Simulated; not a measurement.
# I6BiSn, PBE with spin-orbit coupling: a self-consistent calculation at fixed positions

Program: an electronic-structure code (development build), plane waves with its own PAW datasets. The cell is a known structure type with other elements put in, at an estimated volume. It was generated, and needn't be a real material.

## Input

Lengths are in Å, energies in eV and positions fractional. Keys for the starting density, mixing and convergence are left out.

```yaml
crystal:
  lattice:
    - [7.592046, 0.0, 0.0]
    - [-3.796023, 6.57491, 0.0]
    - [0.0, -4.383269, 6.81917]
  atoms:
    - { symbol: I, position: [0.421, 0.23, 0.249] }
    - { symbol: I, position: [0.019, 0.44, 0.249] }
    - { symbol: I, position: [0.809, 0.828, 0.249] }
    - { symbol: I, position: [0.579, 0.77, 0.751] }
    - { symbol: I, position: [0.981, 0.56, 0.751] }
    - { symbol: I, position: [0.191, 0.172, 0.751] }
    - { symbol: Bi, position: [0.5, 0.0, 0.5] }
    - { symbol: Sn, position: [0.0, 0.0, 0.0] }
kpoints:
  mp_grid: { grid: [3, 3, 3], shift: [0.0, 0.0, 0.0] }
magnetization:
  noncollinear: true
  spin_orbit: true
scf:
  occupations: { method: fermi_dirac }
hamiltonian:
  pseudopotentials: { kind: paw_fr }
  xc: pbe
basis:
  ecutwfc: 420
```

## Result

- Free energy: -63562.3534 eV per cell, -7945.2942 eV per atom (its zero depends on the PAW datasets)
- Energy extrapolated to zero smearing: -63562.2828 eV per cell
- Valence electrons: 131
- k-points at the start of the run: 27 (the crystal's symmetry wasn't imposed)
- Spin: spinor wavefunctions, with every site's spin moment under 0.01 μB

Electrons near each atom are the smooth valence density's integral over a sphere (radii in Å: I 1.40, Bi 1.40, Sn 1.40). The spheres may overlap, only waves up to 11 Å⁻¹ are summed, and the values aren't ionic charges.

| Atom | Electrons |
|---|---|
| I 1 | 15.05 |
| I 2 | 15.05 |
| I 3 | 15.05 |
| I 4 | 15.05 |
| I 5 | 15.05 |
| I 6 | 15.05 |
| Bi 7 | 12.59 |
| Sn 8 | 12.12 |

Long-wave Fourier components of the smooth valence density, as its integral over the cell times exp(-iG·r), in electrons:

| h k l | d, Å | Re | Im |
|---|---|---|---|
| 0 1 -1 | 6.260 | 13.5 | 0.00 |
| 1 0 0 | 6.260 | 13.5 | 0.00 |
| 1 -1 0 | 6.260 | 13.5 | 0.00 |
| 0 1 0 | 5.531 | 13.7 | 0.00 |
| 1 0 -1 | 5.531 | 13.7 | 0.00 |
| 1 -1 1 | 5.531 | 13.7 | 0.00 |
| 1 0 1 | 4.037 | 28.3 | 0.00 |
| 1 -1 -1 | 4.037 | 28.3 | 0.00 |
| 0 1 -2 | 4.037 | 28.3 | 0.00 |
| 1 1 -1 | 3.796 | -12.8 | 0.00 |
| 1 -2 1 | 3.796 | -12.8 | 0.00 |
| 2 -1 0 | 3.796 | -12.8 | 0.00 |
| 0 1 1 | 3.474 | -11.0 | 0.00 |
| 1 0 -2 | 3.474 | -11.0 | 0.00 |

This state isn't known to be the ground state.
